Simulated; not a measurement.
# TmSb2, PBE: a self-consistent calculation at fixed positions

Program: an electronic-structure code (development build), plane waves with its own PAW datasets. The cell is a known structure type with other elements put in, then strained and with its atoms displaced. It was generated, and needn't be a real material.

## Input

Lengths are in Å, energies in eV and positions fractional. Keys for the starting density, mixing and convergence are left out.

```yaml
crystal:
  lattice:
    - [-0.021766, 3.297128, 3.100598]
    - [3.336916, -0.125654, 3.204486]
    - [3.259129, 3.323229, -0.047867]
  atoms:
    - { symbol: Tm, position: [0.0503, 0.998105, 0.952623] }
    - { symbol: Sb, position: [0.245742, 0.278688, 0.250005] }
    - { symbol: Sb, position: [0.723355, 0.748652, 0.736882] }
kpoints:
  mp_grid: { grid: [5, 5, 5], shift: [0.5, 0.5, 0.5] }
magnetization:
  spin_polarized: false
scf:
  occupations: { method: fermi_dirac }
  lower_state_search: "off"
hamiltonian:
  pseudopotentials: { kind: paw }
  xc: pbe
basis:
  ecutwfc: 420
```

## Result

- Free energy: -25879.6986 eV per cell, -8626.5662 eV per atom (its zero depends on the PAW datasets)
- Energy extrapolated to zero smearing: -25879.5779 eV per cell
- Valence electrons: 53
- k-points at the start of the run: 63
- Spin: not polarised

Electrons near each atom are the smooth valence density's integral over a sphere (radii in Å: Tm 1.40, Sb 1.40). The spheres may overlap, only waves up to 11 Å⁻¹ are summed, and the values aren't ionic charges.

| Atom | Electrons |
|---|---|
| Tm 1 | 21.40 |
| Sb 2 | 13.32 |
| Sb 3 | 13.35 |

Long-wave Fourier components of the smooth valence density, as its integral over the cell times exp(-iG·r), in electrons:

| h k l | d, Å | Re | Im |
|---|---|---|---|
| 0 1 0 | 3.908 | 16.0 | 0.41 |
| 0 0 1 | 3.790 | 16.1 | 5.22 |
| 1 0 0 | 3.745 | 15.3 | -5.71 |
| 1 1 1 | 3.717 | 21.9 | 0.10 |
| 1 0 1 | 3.369 | -2.29 | -2.99 |
| 0 1 1 | 3.308 | -3.12 | 5.99 |
| 1 1 0 | 3.174 | -2.81 | -5.14 |
| 1 -1 0 | 2.396 | 26.9 | -1.75 |
| 0 1 -1 | 2.365 | 26.9 | -5.57 |
| 1 1 2 | 2.326 | 26.1 | 5.08 |
| 1 2 1 | 2.309 | 26.4 | -0.36 |
| 1 0 -1 | 2.272 | 24.1 | -6.72 |
| 2 1 1 | 2.259 | 25.1 | -2.19 |
| 1 -1 1 | 2.064 | 11.7 | -0.42 |

This state isn't known to be the ground state.
